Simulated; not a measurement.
# PLiSe4Cd, PBE: a self-consistent calculation at fixed positions

Program: an electronic-structure code (development build), plane waves with its own PAW datasets. The cell is a known structure type with other elements put in, then strained and with its atoms displaced. It was generated, and needn't be a real material.

## Input

Lengths are in Å, energies in eV and positions fractional. Keys for the starting density, mixing and convergence are left out.

```yaml
crystal:
  lattice:
    - [0.015099, 6.335861, 0.017172]
    - [6.064639, 0.015099, 0.011978]
    - [3.030565, 3.162142, -4.885116]
  atoms:
    - { symbol: P, position: [0.757698, 0.2488, 0.494924] }
    - { symbol: Li, position: [0.50273, 0.483726, 0.006961] }
    - { symbol: Se, position: [0.413314, 0.971938, 0.704808] }
    - { symbol: Se, position: [0.044259, 0.129425, 0.256219] }
    - { symbol: Se, position: [0.850158, 0.321007, 0.758463] }
    - { symbol: Se, position: [0.672483, 0.608581, 0.258383] }
    - { symbol: Cd, position: [0.018629, 0.017622, 0.968228] }
kpoints:
  mp_grid: { grid: [4, 4, 4], shift: [0.0, 0.5, 0.5] }
magnetization:
  spin_polarized: false
scf:
  occupations: { method: fermi_dirac }
  lower_state_search: "off"
hamiltonian:
  pseudopotentials: { kind: paw }
  xc: pbe
basis:
  ecutwfc: 420
```

## Result

- Free energy: -31092.7733 eV per cell, -4441.8248 eV per atom (its zero depends on the PAW datasets)
- Energy extrapolated to zero smearing: -31092.7732 eV per cell
- Valence electrons: 92
- k-points at the start of the run: 32
- Spin: not polarised

Electrons near each atom are the smooth valence density's integral over a sphere (radii in Å: P 1.39, Li 1.40, Se 1.40, Cd 1.40). The spheres may overlap, only waves up to 11 Å⁻¹ are summed, and the values aren't ionic charges.

| Atom | Electrons |
|---|---|
| P 1 | 5.15 |
| Li 2 | 2.50 |
| Se 3 | 15.32 |
| Se 4 | 15.31 |
| Se 5 | 15.22 |
| Se 6 | 15.13 |
| Cd 7 | 19.22 |

Long-wave Fourier components of the smooth valence density, as its integral over the cell times exp(-iG·r), in electrons:

| h k l | d, Å | Re | Im |
|---|---|---|---|
| 1 0 0 | 5.334 | 18.1 | 14.0 |
| 1 0 1 | 5.307 | 22.5 | -9.83 |
| 0 1 0 | 5.166 | 21.1 | -16.8 |
| 0 1 1 | 5.148 | 19.4 | 11.6 |
| 0 0 1 | 4.900 | 11.1 | 2.59 |
| 1 1 1 | 4.392 | 13.8 | -4.15 |
| 1 -1 0 | 4.370 | 13.7 | -0.99 |
| 1 1 0 | 3.281 | 17.5 | -42.3 |
| 1 -1 -1 | 3.263 | 15.9 | 40.0 |
| 1 -1 1 | 3.260 | 22.3 | -38.3 |
| 1 1 2 | 3.260 | 15.5 | 45.6 |
| 2 0 1 | 3.168 | -19.7 | -3.91 |
| 0 2 1 | 3.032 | -20.1 | 1.84 |
| 1 0 -1 | 2.910 | 10.1 | 3.91 |

This state isn't known to be the ground state.
